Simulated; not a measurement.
# Al4Ti4, PBE: a self-consistent calculation at fixed positions

Program: an electronic-structure code (development build), plane waves with its own PAW datasets. The cell is disordered. It was generated, and needn't be a real material.

## Input

Lengths are in Å, energies in eV and positions fractional. Keys for the starting density, mixing and convergence are left out.

```yaml
crystal:
  lattice:
    - [4.978762, -0.210408, 0.048615]
    - [-0.454325, 4.905858, -0.49812]
    - [0.455934, 0.370455, 5.39254]
  atoms:
    - { symbol: Al, position: [0.236583, 0.911473, 0.153703] }
    - { symbol: Al, position: [0.049872, 0.290137, 0.028772] }
    - { symbol: Al, position: [0.647005, 0.934654, 0.503381] }
    - { symbol: Al, position: [0.842316, 0.494119, 0.527473] }
    - { symbol: Ti, position: [0.792034, 0.769104, 0.961236] }
    - { symbol: Ti, position: [0.39469, 0.495584, 0.329703] }
    - { symbol: Ti, position: [0.139804, 0.056819, 0.604703] }
    - { symbol: Ti, position: [0.56746, 0.237844, 0.888157] }
kpoints:
  mp_grid: { grid: [4, 4, 4], shift: [0.0, 0.0, 0.5] }
magnetization:
  spin_polarized: false
scf:
  occupations: { method: fermi_dirac }
  lower_state_search: "off"
hamiltonian:
  pseudopotentials: { kind: paw }
  xc: pbe
basis:
  ecutwfc: 420
```

## Result

- Free energy: -12146.6576 eV per cell, -1518.3322 eV per atom (its zero depends on the PAW datasets)
- Energy extrapolated to zero smearing: -12146.5054 eV per cell
- Valence electrons: 60
- k-points at the start of the run: 32
- Spin: not polarised

Electrons near each atom are the smooth valence density's integral over a sphere (radii in Å: Al 1.40, Ti 1.40). The spheres may overlap, only waves up to 11 Å⁻¹ are summed, and the values aren't ionic charges.

| Atom | Electrons |
|---|---|
| Al 1 | 2.50 |
| Al 2 | 2.48 |
| Al 3 | 2.42 |
| Al 4 | 2.35 |
| Ti 5 | 11.02 |
| Ti 6 | 11.09 |
| Ti 7 | 11.10 |
| Ti 8 | 11.21 |

Long-wave Fourier components of the smooth valence density, as its integral over the cell times exp(-iG·r), in electrons:

| h k l | d, Å | Re | Im |
|---|---|---|---|
| 0 0 1 | 5.400 | 3.87 | 4.82 |
| 1 0 0 | 4.920 | -6.20 | 0.45 |
| 0 1 0 | 4.905 | 2.20 | -3.88 |
| 1 0 1 | 3.804 | -9.84 | 20.4 |
| 1 -1 0 | 3.727 | 17.4 | -7.58 |
| 0 1 -1 | 3.683 | -5.76 | -9.09 |
| 0 1 1 | 3.581 | 4.79 | 15.0 |
| 1 0 -1 | 3.490 | 1.95 | 10.9 |
| 1 1 0 | 3.265 | 3.11 | 6.33 |
| 1 -1 1 | 3.200 | 7.41 | -6.93 |
| 1 -1 -1 | 2.950 | -13.1 | -3.10 |
| 1 1 1 | 2.843 | -5.65 | 6.77 |
| 1 1 -1 | 2.748 | -10.8 | 13.3 |
| 0 0 2 | 2.700 | 5.78 | 8.35 |

This state isn't known to be the ground state.
